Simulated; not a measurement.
# SeLa, PBE: a self-consistent calculation at fixed positions

Program: an electronic-structure code (development build), plane waves with its own PAW datasets. The system is an isolated atom, molecule or cluster in a periodic box.

## Input

Lengths are in Å, energies in eV and positions fractional. Keys for the starting density, mixing and convergence are left out.

```yaml
crystal:
  lattice:
    - [10.803263, 0.0, 0.0]
    - [0.0, 11.523768, 0.0]
    - [0.0, 0.0, 7.446065]
  atoms:
    - { symbol: Se, position: [0.624298, 0.127581, 0.659995] }
    - { symbol: La, position: [0.384067, 0.969107, 0.615092] }
kpoints:
  mp_grid: { grid: [1, 1, 1], shift: [0.0, 0.0, 0.0] }
magnetization:
  spin_polarized: false
scf:
  occupations: { method: fermi_dirac }
  lower_state_search: "off"
hamiltonian:
  pseudopotentials: { kind: paw }
  xc: pbe
basis:
  ecutwfc: 420
```

## Result

- Free energy: -11716.3056 eV per cell, -5858.1528 eV per atom (its zero depends on the PAW datasets)
- Energy extrapolated to zero smearing: -11716.1628 eV per cell
- Valence electrons: 27
- k-points at the start of the run: 1
- Spin: not polarised

Electrons near each atom are the smooth valence density's integral over a sphere (radii in Å: Se 1.40, La 1.40). The spheres may overlap, only waves up to 11 Å⁻¹ are summed, and the values aren't ionic charges.

| Atom | Electrons |
|---|---|
| Se 1 | 14.70 |
| La 2 | 8.11 |

Long-wave Fourier components of the smooth valence density, as its integral over the cell times exp(-iG·r), in electrons:

| h k l | d, Å | Re | Im |
|---|---|---|---|
| 0 1 0 | 11.524 | 20.6 | -9.63 |
| 1 0 0 | 10.803 | -18.5 | 4.91 |
| 1 1 0 | 7.881 | -5.27 | 8.52 |
| 1 -1 0 | 7.881 | -23.0 | -4.84 |
| 0 0 1 | 7.446 | -14.5 | 18.5 |
| 0 1 1 | 6.254 | -3.45 | 18.4 |
| 0 1 -1 | 6.254 | -19.3 | -9.32 |
| 1 0 1 | 6.131 | 4.80 | -14.4 |
| 1 0 -1 | 6.131 | 15.3 | 11.1 |
| 0 2 0 | 5.762 | 6.85 | -11.5 |
| 1 1 1 | 5.412 | -4.85 | -6.26 |
| 1 1 -1 | 5.412 | 11.5 | -0.33 |
| 1 -1 1 | 5.412 | 15.2 | -13.2 |
| 1 -1 -1 | 5.412 | 9.65 | 19.2 |

This state isn't known to be the ground state.
